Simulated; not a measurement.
# As2Fe2Yb2, r2SCAN: a self-consistent calculation at fixed positions

Program: an electronic-structure code (development build), plane waves with its own PAW datasets. The cell is a known structure type with other elements put in, at an estimated volume. It was generated, and needn't be a real material.

## Input

Lengths are in Å, energies in eV and positions fractional. Keys for the starting density, mixing and convergence are left out.

```yaml
crystal:
  lattice:
    - [4.106811, 0.0, 0.0]
    - [0.0, 4.106811, 0.0]
    - [0.0, 0.0, 6.883306]
  atoms:
    - { symbol: As, position: [0.25, 0.25, 0.23626] }
    - { symbol: As, position: [0.75, 0.75, 0.76374] }
    - { symbol: Fe, position: [0.75, 0.25, 0.0] }
    - { symbol: Fe, position: [0.25, 0.75, 0.0] }
    - { symbol: Yb, position: [0.25, 0.25, 0.655] }
    - { symbol: Yb, position: [0.75, 0.75, 0.345] }
kpoints:
  mp_grid: { grid: [5, 5, 3], shift: [0.5, 0.5, 0.5] }
magnetization:
  spin_polarized: false
scf:
  occupations: { method: fermi_dirac }
  lower_state_search: standard
hamiltonian:
  pseudopotentials: { kind: paw }
  xc: r2scan
basis:
  ecutwfc: 500
```

## Result

- Free energy: -46314.4568 eV per cell, -7719.0761 eV per atom (its zero depends on the PAW datasets)
- Energy extrapolated to zero smearing: -46314.2541 eV per cell
- Valence electrons: 110
- k-points at the start of the run: 12
- Spin: not polarised

Electrons near each atom are the smooth valence density's integral over a sphere (radii in Å: As 1.40, Fe 1.40, Yb 1.40). The spheres may overlap, only waves up to 11 Å⁻¹ are summed, and the values aren't ionic charges.

| Atom | Electrons |
|---|---|
| As 1 | 14.25 |
| As 2 | 14.25 |
| Fe 3 | 15.51 |
| Fe 4 | 15.51 |
| Yb 5 | 22.09 |
| Yb 6 | 22.09 |

Long-wave Fourier components of the smooth valence density, as its integral over the cell times exp(-iG·r), in electrons:

| h k l | d, Å | Re | Im |
|---|---|---|---|
| 0 0 1 | 6.883 | 7.59 | 0.00 |
| 0 1 1 | 3.527 | 7.52 | 0.00 |
| 0 1 -1 | 3.527 | -7.52 | 0.00 |
| 1 0 1 | 3.527 | 7.52 | 0.00 |
| 1 0 -1 | 3.527 | -7.52 | 0.00 |
| 0 0 2 | 3.442 | -10.1 | 0.00 |
| 1 1 0 | 2.904 | -29.5 | 0.00 |
| 1 -1 0 | 2.904 | 29.5 | 0.00 |
| 1 1 1 | 2.676 | 37.0 | 0.00 |
| 1 1 -1 | 2.676 | 37.0 | 0.00 |
| 1 -1 1 | 2.676 | -37.0 | 0.00 |
| 1 -1 -1 | 2.676 | -37.0 | 0.00 |
| 0 1 2 | 2.638 | -31.2 | 0.00 |
| 0 1 -2 | 2.638 | 31.2 | 0.00 |

This state isn't known to be the ground state.
